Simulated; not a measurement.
# Pt2Hg2As2S6, a composed functional: a self-consistent calculation at fixed positions

Program: an electronic-structure code (development build), plane waves with its own PAW datasets. The cell is a known structure type with other elements put in, at an estimated volume, with no exact symmetry. It was generated, and needn't be a real material.

## Input

Lengths are in Å, energies in eV and positions fractional. Keys for the starting density, mixing and convergence are left out.

```yaml
crystal:
  lattice:
    - [-7.62218387, 0.01713717, 0.07909486]
    - [-1.41032169, -5.54946336, 2.84731195]
    - [-1.43533428, 5.60488, 2.93957081]
  atoms:
    - { symbol: Pt, position: [0.756682, 0.995287, 0.041724] }
    - { symbol: Pt, position: [0.288649, 0.996104, 0.946591] }
    - { symbol: Hg, position: [0.198206, 0.682772, 0.331905] }
    - { symbol: Hg, position: [0.721391, 0.336937, 0.715479] }
    - { symbol: As, position: [0.690725, 0.696989, 0.372598] }
    - { symbol: As, position: [0.219172, 0.360725, 0.662211] }
    - { symbol: S, position: [0.568534, 0.451916, 0.457589] }
    - { symbol: S, position: [0.096562, 0.461014, 0.447119] }
    - { symbol: S, position: [0.024944, 0.178595, 0.741719] }
    - { symbol: S, position: [0.533011, 0.734448, 0.189199] }
    - { symbol: S, position: [0.573276, 0.029768, 0.766689] }
    - { symbol: S, position: [0.06829, 0.758418, 0.031239] }
kpoints:
  mp_grid: { grid: [3, 4, 4], shift: [0.0, 0.5, 0.5] }
magnetization:
  spin_polarized: false
scf:
  occupations: { method: fermi_dirac }
  lower_state_search: "off"
hamiltonian:
  pseudopotentials: { kind: paw }
  xc:
    exchange: { pbe: { weight: 1.0, kappa: 1.298, mu: 0.1699 } }
    correlation: pbesol
basis:
  ecutwfc: 420
```

## Result

- Free energy: -67496.6230 eV per cell, -5624.7186 eV per atom (its zero depends on the PAW datasets)
- Energy extrapolated to zero smearing: -67496.5414 eV per cell
- Valence electrons: 142
- k-points at the start of the run: 24
- Spin: not polarised

Electrons near each atom are the smooth valence density's integral over a sphere (radii in Å: Pt 1.40, Hg 1.40, As 1.40, S 1.32). The spheres may overlap, only waves up to 11 Å⁻¹ are summed, and the values aren't ionic charges.

| Atom | Electrons |
|---|---|
| Pt 1 | 16.78 |
| Pt 2 | 16.78 |
| Hg 3 | 18.86 |
| Hg 4 | 18.69 |
| As 5 | 14.84 |
| As 6 | 14.46 |
| S 7 | 5.37 |
| S 8 | 5.76 |
| S 9 | 5.44 |
| S 10 | 5.72 |
| S 11 | 5.59 |
| S 12 | 5.42 |

Long-wave Fourier components of the smooth valence density, as its integral over the cell times exp(-iG·r), in electrons:

| h k l | d, Å | Re | Im |
|---|---|---|---|
| 1 0 0 | 6.805 | -3.32 | 0.09 |
| 0 1 -1 | 5.577 | -3.62 | -2.32 |
| 1 0 1 | 5.243 | -3.83 | 2.79 |
| 1 1 0 | 5.182 | 3.47 | 2.44 |
| 0 0 1 | 5.151 | -0.98 | 5.74 |
| 0 1 0 | 5.081 | -0.38 | 5.62 |
| 1 1 -1 | 4.321 | -9.70 | 1.38 |
| 1 -1 1 | 4.306 | 4.11 | -9.21 |
| 2 0 1 | 3.575 | -8.77 | 15.9 |
| 2 1 0 | 3.559 | 5.37 | 21.9 |
| 1 0 -1 | 3.488 | 1.35 | 2.50 |
| 1 -1 0 | 3.462 | -10.0 | 5.17 |
| 2 0 0 | 3.402 | -51.4 | -29.9 |
| 1 1 1 | 3.223 | 10.5 | -0.23 |

This state isn't known to be the ground state.
